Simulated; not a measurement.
# Nd2As4Cu2, LDA: a self-consistent calculation at fixed positions

Program: an electronic-structure code (development build), plane waves with its own PAW datasets. The cell is a known structure type with other elements put in, at an estimated volume. It was generated, and needn't be a real material.

## Input

Lengths are in Å, energies in eV and positions fractional. Keys for the starting density, mixing and convergence are left out.

```yaml
crystal:
  lattice:
    - [3.962348, 0.0, 0.0]
    - [0.0, 3.962348, 0.0]
    - [0.0, 0.0, 10.045632]
  atoms:
    - { symbol: Nd, position: [0.25, 0.25, 0.23753] }
    - { symbol: Nd, position: [0.75, 0.75, 0.76247] }
    - { symbol: As, position: [0.75, 0.25, 0.0] }
    - { symbol: As, position: [0.25, 0.75, 0.0] }
    - { symbol: As, position: [0.75, 0.75, 0.33898] }
    - { symbol: As, position: [0.25, 0.25, 0.66102] }
    - { symbol: Cu, position: [0.75, 0.25, 0.5] }
    - { symbol: Cu, position: [0.25, 0.75, 0.5] }
kpoints:
  mp_grid: { grid: [5, 5, 2], shift: [0.5, 0.5, 0.0] }
magnetization:
  spin_polarized: false
scf:
  occupations: { method: fermi_dirac }
  lower_state_search: "off"
hamiltonian:
  pseudopotentials: { kind: paw }
  xc: lda
basis:
  ecutwfc: 420
```

## Result

- Free energy: -46498.1325 eV per cell, -5812.2666 eV per atom (its zero depends on the PAW datasets)
- Energy extrapolated to zero smearing: -46497.5531 eV per cell
- Valence electrons: 126
- k-points at the start of the run: 12
- Spin: not polarised

Electrons near each atom are the smooth valence density's integral over a sphere (radii in Å: Nd 1.40, As 1.40, Cu 1.40). The spheres may overlap, only waves up to 11 Å⁻¹ are summed, and the values aren't ionic charges.

| Atom | Electrons |
|---|---|
| Nd 1 | 11.57 |
| Nd 2 | 11.57 |
| As 3 | 13.95 |
| As 4 | 13.95 |
| As 5 | 14.27 |
| As 6 | 14.27 |
| Cu 7 | 18.56 |
| Cu 8 | 18.56 |

Long-wave Fourier components of the smooth valence density, as its integral over the cell times exp(-iG·r), in electrons:

| h k l | d, Å | Re | Im |
|---|---|---|---|
| 0 0 1 | 10.046 | -21.4 | 0.00 |
| 0 0 2 | 5.023 | 28.2 | 0.00 |
| 0 1 1 | 3.686 | 2.96 | 0.00 |
| 0 1 -1 | 3.686 | -2.96 | 0.00 |
| 1 0 1 | 3.686 | 2.96 | 0.00 |
| 1 0 -1 | 3.686 | -2.96 | 0.00 |
| 0 0 3 | 3.349 | 8.90 | 0.00 |
| 0 1 2 | 3.111 | -20.7 | 0.00 |
| 0 1 -2 | 3.111 | 20.7 | 0.00 |
| 1 0 2 | 3.111 | -20.7 | 0.00 |
| 1 0 -2 | 3.111 | 20.7 | 0.00 |
| 1 1 0 | 2.802 | 16.4 | 0.00 |
| 1 -1 0 | 2.802 | -16.4 | 0.00 |
| 1 1 1 | 2.699 | 0.04 | 0.00 |

This state isn't known to be the ground state.
